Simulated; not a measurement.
# Ir4Sb4S4, a composed functional: a self-consistent calculation at fixed positions

Program: an electronic-structure code (development build), plane waves with its own PAW datasets. The cell is a known structure type with other elements put in, then strained and with its atoms displaced. It was generated, and needn't be a real material.

## Input

Lengths are in Å, energies in eV and positions fractional. Keys for the starting density, mixing and convergence are left out.

```yaml
crystal:
  lattice:
    - [5.998352, 0.105923, 0.058736]
    - [0.105923, 6.139128, 0.077575]
    - [0.058736, 0.077575, 5.83476]
  atoms:
    - { symbol: Ir, position: [0.96249, 0.967046, 0.987449] }
    - { symbol: Ir, position: [0.527525, 0.994994, 0.509749] }
    - { symbol: Ir, position: [0.479703, 0.51284, 0.016304] }
    - { symbol: Ir, position: [0.989192, 0.482064, 0.518123] }
    - { symbol: Sb, position: [0.620773, 0.59731, 0.652723] }
    - { symbol: Sb, position: [0.869264, 0.366576, 0.104057] }
    - { symbol: Sb, position: [0.120519, 0.871918, 0.356508] }
    - { symbol: Sb, position: [0.390662, 0.110605, 0.884144] }
    - { symbol: S, position: [0.391399, 0.378376, 0.364767] }
    - { symbol: S, position: [0.12852, 0.624494, 0.885402] }
    - { symbol: S, position: [0.889938, 0.096721, 0.632796] }
    - { symbol: S, position: [0.636945, 0.886188, 0.088973] }
kpoints:
  mp_grid: { grid: [3, 3, 3], shift: [0.5, 0.5, 0.5] }
magnetization:
  spin_polarized: false
scf:
  occupations: { method: fermi_dirac, width: 0.0735 }
  lower_state_search: "off"
hamiltonian:
  pseudopotentials: { kind: paw }
  xc: { exchange: r2scan, correlation: pbe }
basis:
  ecutwfc: 500
```

## Result

- Free energy: -77409.2357 eV per cell, -6450.7696 eV per atom (its zero depends on the PAW datasets)
- Energy extrapolated to zero smearing: -77409.2357 eV per cell
- Valence electrons: 152
- k-points at the start of the run: 14
- Spin: not polarised

Electrons near each atom are the smooth valence density's integral over a sphere (radii in Å: Ir 1.40, Sb 1.40, S 1.32). The spheres may overlap, only waves up to 11 Å⁻¹ are summed, and the values aren't ionic charges.

| Atom | Electrons |
|---|---|
| Ir 1 | 16.72 |
| Ir 2 | 16.17 |
| Ir 3 | 16.59 |
| Ir 4 | 16.16 |
| Sb 5 | 13.57 |
| Sb 6 | 13.28 |
| Sb 7 | 13.31 |
| Sb 8 | 13.41 |
| S 9 | 5.60 |
| S 10 | 5.64 |
| S 11 | 5.71 |
| S 12 | 5.92 |

Long-wave Fourier components of the smooth valence density, as its integral over the cell times exp(-iG·r), in electrons:

| h k l | d, Å | Re | Im |
|---|---|---|---|
| 0 1 0 | 6.135 | 0.14 | 2.41 |
| 1 0 0 | 5.995 | -1.15 | 6.60 |
| 0 0 1 | 5.832 | 5.46 | 3.93 |
| 1 1 0 | 4.364 | 2.84 | -7.15 |
| 0 1 1 | 4.282 | 0.66 | -8.89 |
| 1 0 1 | 4.221 | -4.77 | -12.6 |
| 1 -1 0 | 4.215 | -1.01 | -9.91 |
| 0 1 -1 | 4.174 | 0.77 | -7.86 |
| 1 0 -1 | 4.141 | 2.21 | 12.9 |
| 1 1 1 | 3.549 | 27.7 | -7.89 |
| 1 1 -1 | 3.442 | 22.3 | 15.5 |
| 1 -1 -1 | 3.423 | 25.4 | -5.88 |
| 1 -1 1 | 3.410 | 23.7 | 7.10 |
| 0 2 0 | 3.067 | 44.6 | 6.20 |

This state isn't known to be the ground state.
